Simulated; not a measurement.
# VK3O8C, a composed functional: a self-consistent calculation at fixed positions

Program: an electronic-structure code (development build), plane waves with its own PAW datasets. The cell is disordered. It was generated, and needn't be a real material.

## Input

Lengths are in Å, energies in eV and positions fractional. Keys for the starting density, mixing and convergence are left out.

```yaml
crystal:
  lattice:
    - [5.251375, -0.179396, -0.334159]
    - [-0.29142, 5.742447, 0.17075]
    - [0.098548, 0.589622, 7.284434]
  atoms:
    - { symbol: V, position: [0.887873, 0.11715, 0.480303] }
    - { symbol: K, position: [0.275175, 0.534973, 0.638348] }
    - { symbol: K, position: [0.765092, 0.209618, 0.89337] }
    - { symbol: K, position: [0.357628, 0.982296, 0.259228] }
    - { symbol: O, position: [0.152171, 0.396833, 0.287872] }
    - { symbol: O, position: [0.278619, 0.593856, 0.09307] }
    - { symbol: O, position: [0.323646, 0.982249, 0.757532] }
    - { symbol: O, position: [0.259715, 0.32584, 0.989646] }
    - { symbol: O, position: [0.919323, 0.798046, 0.795136] }
    - { symbol: O, position: [0.618978, 0.439972, 0.39562] }
    - { symbol: O, position: [0.556288, 0.427847, 0.14987] }
    - { symbol: O, position: [0.840883, 0.763694, 0.049436] }
    - { symbol: C, position: [0.512929, 0.760934, 0.926919] }
kpoints:
  mp_grid: { grid: [4, 3, 3], shift: [0.0, 0.5, 0.5] }
magnetization:
  spin_polarized: false
scf:
  occupations: { method: fermi_dirac, width: 0.1292 }
  lower_state_search: "off"
hamiltonian:
  pseudopotentials: { kind: paw }
  xc: { exchange: rpbe, correlation: lda }
basis:
  ecutwfc: 420
```

## Result

- Free energy: -12474.2431 eV per cell, -959.5572 eV per atom (its zero depends on the PAW datasets)
- Energy extrapolated to zero smearing: -12473.8338 eV per cell
- Valence electrons: 92
- k-points at the start of the run: 19
- Spin: not polarised

Electrons near each atom are the smooth valence density's integral over a sphere (radii in Å: V 1.40, K 1.40, O 0.95, C 1.06). The spheres may overlap, only waves up to 11 Å⁻¹ are summed, and the values aren't ionic charges.

| Atom | Electrons |
|---|---|
| V 1 | 11.47 |
| K 2 | 7.88 |
| K 3 | 7.89 |
| K 4 | 7.87 |
| O 5 | 5.38 |
| O 6 | 5.32 |
| O 7 | 5.36 |
| O 8 | 5.36 |
| O 9 | 5.31 |
| O 10 | 5.35 |
| O 11 | 5.30 |
| O 12 | 5.30 |
| C 13 | 3.10 |

Long-wave Fourier components of the smooth valence density, as its integral over the cell times exp(-iG·r), in electrons:

| h k l | d, Å | Re | Im |
|---|---|---|---|
| 0 0 1 | 7.258 | 7.52 | -3.70 |
| 0 1 0 | 5.699 | -3.75 | -7.21 |
| 1 0 0 | 5.240 | -1.72 | -5.59 |
| 0 1 1 | 4.731 | -11.6 | 17.2 |
| 1 0 -1 | 4.339 | -3.66 | -8.37 |
| 0 1 -1 | 4.269 | 2.01 | 0.00 |
| 1 0 1 | 4.164 | -8.96 | 3.95 |
| 1 -1 0 | 4.024 | 4.44 | 9.61 |
| 1 1 0 | 3.710 | 10.9 | 7.74 |
| 1 -1 -1 | 3.692 | 4.78 | -3.27 |
| 0 0 2 | 3.629 | 1.91 | 4.10 |
| 1 -1 1 | 3.369 | 1.52 | -9.06 |
| 1 1 1 | 3.355 | -15.8 | 7.26 |
| 1 1 -1 | 3.254 | -5.79 | 4.58 |

This state isn't known to be the ground state.
